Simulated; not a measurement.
# Te10Hf2, PBEsol: a self-consistent calculation at fixed positions

Program: an electronic-structure code (development build), plane waves with its own PAW datasets. The cell is strained, with displaced atoms. It was generated, and needn't be a real material.

## Input

Lengths are in Å, energies in eV and positions fractional. Keys for the starting density, mixing and convergence are left out.

```yaml
crystal:
  lattice:
    - [4.0179, 0.003715, -0.015705]
    - [2.002176, -7.325298, -0.00543]
    - [0.054254, 0.00459, -13.793742]
  atoms:
    - { symbol: Te, position: [0.65504, 0.680205, 0.752953] }
    - { symbol: Te, position: [0.332612, 0.327567, 0.248452] }
    - { symbol: Te, position: [0.23096, 0.575716, 0.565295] }
    - { symbol: Te, position: [0.800578, 0.413765, 0.072324] }
    - { symbol: Te, position: [0.780445, 0.421969, 0.43021] }
    - { symbol: Te, position: [0.195878, 0.56998, 0.92415] }
    - { symbol: Hf, position: [0.278851, 0.377438, 0.744406] }
    - { symbol: Hf, position: [0.720319, 0.621838, 0.245127] }
    - { symbol: Te, position: [0.920648, 0.144897, 0.847026] }
    - { symbol: Te, position: [0.059858, 0.859897, 0.344222] }
    - { symbol: Te, position: [0.029887, 0.85955, 0.151229] }
    - { symbol: Te, position: [0.931322, 0.144789, 0.649048] }
kpoints:
  mp_grid: { grid: [5, 3, 2], shift: [0.0, 0.0, 0.5] }
magnetization:
  spin_polarized: false
scf:
  occupations: { method: fermi_dirac }
  lower_state_search: "off"
hamiltonian:
  pseudopotentials: { kind: paw }
  xc: pbesol
basis:
  ecutwfc: 420
```

## Result

- Free energy: -100215.8677 eV per cell, -8351.3223 eV per atom (its zero depends on the PAW datasets)
- Energy extrapolated to zero smearing: -100215.8282 eV per cell
- Valence electrons: 212
- k-points at the start of the run: 15
- Spin: not polarised

Electrons near each atom are the smooth valence density's integral over a sphere (radii in Å: Te 1.40, Hf 1.40). The spheres may overlap, only waves up to 11 Å⁻¹ are summed, and the values aren't ionic charges.

| Atom | Electrons |
|---|---|
| Te 1 | 14.07 |
| Te 2 | 14.10 |
| Te 3 | 14.05 |
| Te 4 | 14.04 |
| Te 5 | 14.03 |
| Te 6 | 14.02 |
| Hf 7 | 23.97 |
| Hf 8 | 23.99 |
| Te 9 | 14.10 |
| Te 10 | 14.13 |
| Te 11 | 14.15 |
| Te 12 | 14.12 |

Long-wave Fourier components of the smooth valence density, as its integral over the cell times exp(-iG·r), in electrons:

| h k l | d, Å | Re | Im |
|---|---|---|---|
| 0 0 1 | 13.793 | -0.16 | -0.37 |
| 0 1 0 | 7.327 | -62.1 | -1.75 |
| 0 0 2 | 6.897 | -59.1 | -2.47 |
| 0 1 -1 | 6.473 | -31.5 | 0.81 |
| 0 1 1 | 6.469 | 32.4 | 0.32 |
| 0 1 -2 | 5.024 | 5.22 | -1.97 |
| 0 1 2 | 5.020 | 2.28 | -0.82 |
| 0 0 3 | 4.598 | -3.71 | 0.99 |
| 0 1 -3 | 3.896 | 21.1 | -3.01 |
| 0 1 3 | 3.893 | -15.7 | -4.10 |
| 1 0 0 | 3.877 | 33.3 | 3.33 |
| 1 1 0 | 3.873 | 15.9 | 2.72 |
| 1 0 1 | 3.740 | 28.4 | 0.94 |
| 1 1 1 | 3.736 | -18.2 | 1.56 |

This state isn't known to be the ground state.
